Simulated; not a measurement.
# SrSi4, a composed functional: a self-consistent calculation at fixed positions

Program: an electronic-structure code (development build), plane waves with its own PAW datasets. The cell is a known structure type with other elements put in, then strained and with its atoms displaced. It was generated, and needn't be a real material.

## Input

Lengths are in Å, energies in eV and positions fractional. Keys for the starting density, mixing and convergence are left out.

```yaml
crystal:
  lattice:
    - [0.030613, 4.479103, -0.038425]
    - [4.403896, 0.030613, 0.028573]
    - [2.182787, 2.30121, -5.264751]
  atoms:
    - { symbol: Sr, position: [0.034827, 0.009686, 0.992053] }
    - { symbol: Si, position: [0.73344, 0.260858, 0.496562] }
    - { symbol: Si, position: [0.278084, 0.803315, 0.44853] }
    - { symbol: Si, position: [0.317041, 0.348481, 0.246387] }
    - { symbol: Si, position: [0.630375, 0.664464, 0.708225] }
kpoints:
  mp_grid: { grid: [5, 5, 4], shift: [0.5, 0.5, 0.5] }
magnetization:
  spin_polarized: false
scf:
  occupations: { method: fermi_dirac, width: 0.0183 }
  lower_state_search: "off"
hamiltonian:
  pseudopotentials: { kind: paw }
  xc: { exchange: slater, correlation: lda }
basis:
  ecutwfc: 420
```

## Result

- Free energy: -5878.8595 eV per cell, -1175.7719 eV per atom (its zero depends on the PAW datasets)
- Energy extrapolated to zero smearing: -5878.8576 eV per cell
- Valence electrons: 26
- k-points at the start of the run: 50
- Spin: not polarised

Electrons near each atom are the smooth valence density's integral over a sphere (radii in Å: Sr 1.40, Si 1.40). The spheres may overlap, only waves up to 11 Å⁻¹ are summed, and the values aren't ionic charges.

| Atom | Electrons |
|---|---|
| Sr 1 | 8.06 |
| Si 2 | 3.33 |
| Si 3 | 3.35 |
| Si 4 | 3.43 |
| Si 5 | 3.31 |

Long-wave Fourier components of the smooth valence density, as its integral over the cell times exp(-iG·r), in electrons:

| h k l | d, Å | Re | Im |
|---|---|---|---|
| 0 0 1 | 5.259 | 1.52 | -0.65 |
| 1 0 1 | 4.147 | 3.14 | -2.06 |
| 1 0 0 | 4.095 | 3.30 | -1.76 |
| 0 1 0 | 4.081 | 4.55 | -0.40 |
| 0 1 1 | 4.043 | 3.17 | -0.39 |
| 1 1 1 | 3.162 | 4.56 | -0.28 |
| 1 -1 0 | 3.118 | 4.72 | -0.67 |
| 1 0 2 | 2.784 | 5.56 | 0.15 |
| 0 1 -1 | 2.761 | 5.14 | -0.53 |
| 1 0 -1 | 2.737 | 5.80 | -1.14 |
| 0 1 2 | 2.725 | 4.91 | 0.42 |
| 1 1 2 | 2.713 | 5.71 | -0.48 |
| 1 -1 1 | 2.708 | 5.19 | -0.03 |
| 1 1 0 | 2.706 | 4.62 | -1.56 |

This state isn't known to be the ground state.
